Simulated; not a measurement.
# S5Ga6, LDA with spin-orbit coupling: a self-consistent calculation at fixed positions

Program: an electronic-structure code (development build), plane waves with its own PAW datasets. The cell is a crystal's, with a point defect. It was generated, and needn't be a real material.

## Input

Lengths are in Å, energies in eV and positions fractional. Keys for the starting density, mixing and convergence are left out.

```yaml
crystal:
  lattice:
    - [0.072887, 3.705634, -0.052285]
    - [8.005507, -1.697247, 0.028645]
    - [-2.413048, 0.083253, -9.317067]
  atoms:
    - { symbol: S, position: [0.46493, 0.924629, 0.172616] }
    - { symbol: S, position: [0.154577, 0.312671, 0.551104] }
    - { symbol: S, position: [0.847925, 0.684872, 0.447541] }
    - { symbol: Ga, position: [0.754423, 0.516153, 0.19594] }
    - { symbol: Ga, position: [0.246526, 0.482206, 0.797835] }
    - { symbol: Ga, position: [0.42682, 0.871931, 0.42216] }
    - { symbol: Ga, position: [0.550618, 0.127794, 0.586239] }
    - { symbol: S, position: [0.172931, 0.314504, 0.174206] }
    - { symbol: S, position: [0.848316, 0.684402, 0.831965] }
    - { symbol: Ga, position: [0.876911, 0.725815, 0.085694] }
    - { symbol: Ga, position: [0.142999, 0.270786, 0.92255] }
kpoints:
  mp_grid: { grid: [5, 3, 2], shift: [0.0, 0.0, 0.0] }
magnetization:
  noncollinear: true
  spin_orbit: true
scf:
  occupations: { method: fermi_dirac }
hamiltonian:
  pseudopotentials: { kind: paw_fr }
  xc: lda
basis:
  ecutwfc: 420
```

## Result

- Free energy: -26592.9894 eV per cell, -2417.5445 eV per atom (its zero depends on the PAW datasets)
- Energy extrapolated to zero smearing: -26592.9732 eV per cell
- Valence electrons: 108
- k-points at the start of the run: 16
- Spin: spinor wavefunctions, with every site's spin moment under 0.01 μB

Electrons near each atom are the smooth valence density's integral over a sphere (radii in Å: S 1.32, Ga 1.40). The spheres may overlap, only waves up to 11 Å⁻¹ are summed, and the values aren't ionic charges.

| Atom | Electrons |
|---|---|
| S 1 | 5.19 |
| S 2 | 5.22 |
| S 3 | 5.22 |
| Ga 4 | 12.20 |
| Ga 5 | 12.14 |
| Ga 6 | 12.12 |
| Ga 7 | 12.03 |
| S 8 | 5.24 |
| S 9 | 5.25 |
| Ga 10 | 12.24 |
| Ga 11 | 11.90 |

Long-wave Fourier components of the smooth valence density, as its integral over the cell times exp(-iG·r), in electrons:

| h k l | d, Å | Re | Im |
|---|---|---|---|
| 0 0 1 | 9.314 | 5.18 | -4.81 |
| 0 1 0 | 7.779 | -14.3 | 2.22 |
| 0 1 -1 | 6.883 | -39.8 | 4.28 |
| 0 1 1 | 5.345 | -1.47 | -2.48 |
| 0 0 2 | 4.657 | 4.65 | -5.10 |
| 0 1 -2 | 4.529 | 23.4 | 1.73 |
| 0 2 -1 | 3.961 | -15.4 | 2.16 |
| 0 2 0 | 3.889 | -8.28 | 2.64 |
| 1 0 0 | 3.639 | -0.42 | -3.09 |
| 0 1 2 | 3.615 | 17.2 | -2.89 |
| 1 -1 0 | 3.566 | 0.31 | -1.73 |
| 0 2 -2 | 3.442 | -12.2 | 0.85 |
| 1 -1 1 | 3.429 | 5.49 | 2.83 |
| 1 0 -1 | 3.426 | 5.54 | -1.14 |

This state isn't known to be the ground state.
